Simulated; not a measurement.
# Be8Te8, PBE: a self-consistent calculation at fixed positions

Program: an electronic-structure code (development build), plane waves with its own PAW datasets. The cell is strained, with displaced atoms. It was generated, and needn't be a real material.

## Input

Lengths are in Å, energies in eV and positions fractional. Keys for the starting density, mixing and convergence are left out.

```yaml
crystal:
  lattice:
    - [-2.740477, 5.480627, 2.741394]
    - [5.475589, -0.000814, 5.479051]
    - [2.739095, 5.480059, -2.74164]
  atoms:
    - { symbol: Be, position: [0.925798, 0.014496, 0.019781] }
    - { symbol: Be, position: [0.030957, 0.514467, 0.015263] }
    - { symbol: Be, position: [0.471697, 0.495112, 0.486248] }
    - { symbol: Be, position: [0.505291, 0.738228, 0.985709] }
    - { symbol: Be, position: [0.477055, 0.979924, 0.508032] }
    - { symbol: Be, position: [0.546756, 0.234574, 0.991262] }
    - { symbol: Be, position: [0.036605, 0.251377, 0.487759] }
    - { symbol: Be, position: [0.002561, 0.764458, 0.493054] }
    - { symbol: Te, position: [0.121419, 0.272647, 0.174003] }
    - { symbol: Te, position: [0.092354, 0.761905, 0.134159] }
    - { symbol: Te, position: [0.618618, 0.724568, 0.615749] }
    - { symbol: Te, position: [0.611154, 0.977878, 0.100444] }
    - { symbol: Te, position: [0.57909, 0.253749, 0.649658] }
    - { symbol: Te, position: [0.621917, 0.467311, 0.107121] }
    - { symbol: Te, position: [0.131318, 0.504278, 0.643121] }
    - { symbol: Te, position: [0.139934, 0.025969, 0.63847] }
kpoints:
  mp_grid: { grid: [3, 3, 3], shift: [0.5, 0.5, 0.5] }
magnetization:
  spin_polarized: false
scf:
  occupations: { method: fermi_dirac }
  lower_state_search: "off"
hamiltonian:
  pseudopotentials: { kind: paw }
  xc: pbe
basis:
  ecutwfc: 420
```

## Result

- Free energy: -56582.1191 eV per cell, -3536.3824 eV per atom (its zero depends on the PAW datasets)
- Energy extrapolated to zero smearing: -56582.1189 eV per cell
- Valence electrons: 144
- k-points at the start of the run: 14
- Spin: not polarised

Electrons near each atom are the smooth valence density's integral over a sphere (radii in Å: Be 1.31, Te 1.40). The spheres may overlap, only waves up to 11 Å⁻¹ are summed, and the values aren't ionic charges.

| Atom | Electrons |
|---|---|
| Be 1 | 2.19 |
| Be 2 | 2.23 |
| Be 3 | 2.31 |
| Be 4 | 2.07 |
| Be 5 | 2.09 |
| Be 6 | 2.55 |
| Be 7 | 2.50 |
| Be 8 | 1.94 |
| Te 9 | 14.41 |
| Te 10 | 14.38 |
| Te 11 | 14.35 |
| Te 12 | 14.55 |
| Te 13 | 14.31 |
| Te 14 | 14.38 |
| Te 15 | 14.39 |
| Te 16 | 14.40 |

Long-wave Fourier components of the smooth valence density, as its integral over the cell times exp(-iG·r), in electrons:

| h k l | d, Å | Re | Im |
|---|---|---|---|
| 0 1 0 | 7.746 | -3.55 | -2.93 |
| 1 0 0 | 6.329 | -3.23 | -3.52 |
| 0 0 1 | 6.329 | 1.46 | 2.07 |
| 1 0 1 | 5.480 | 0.60 | 0.81 |
| 0 1 -1 | 4.902 | 0.85 | 1.75 |
| 1 1 0 | 4.902 | -4.83 | 2.00 |
| 1 -1 0 | 4.900 | 4.67 | -3.60 |
| 0 1 1 | 4.899 | 2.50 | 0.63 |
| 1 -1 1 | 4.474 | -4.15 | -1.39 |
| 1 1 1 | 4.473 | 2.53 | 7.70 |
| 1 0 -1 | 3.876 | -2.09 | 13.9 |
| 0 2 0 | 3.873 | -0.86 | 5.08 |
| 1 1 -1 | 3.467 | 3.05 | 4.24 |
| 1 -1 -1 | 3.465 | -8.73 | -2.53 |

This state isn't known to be the ground state.
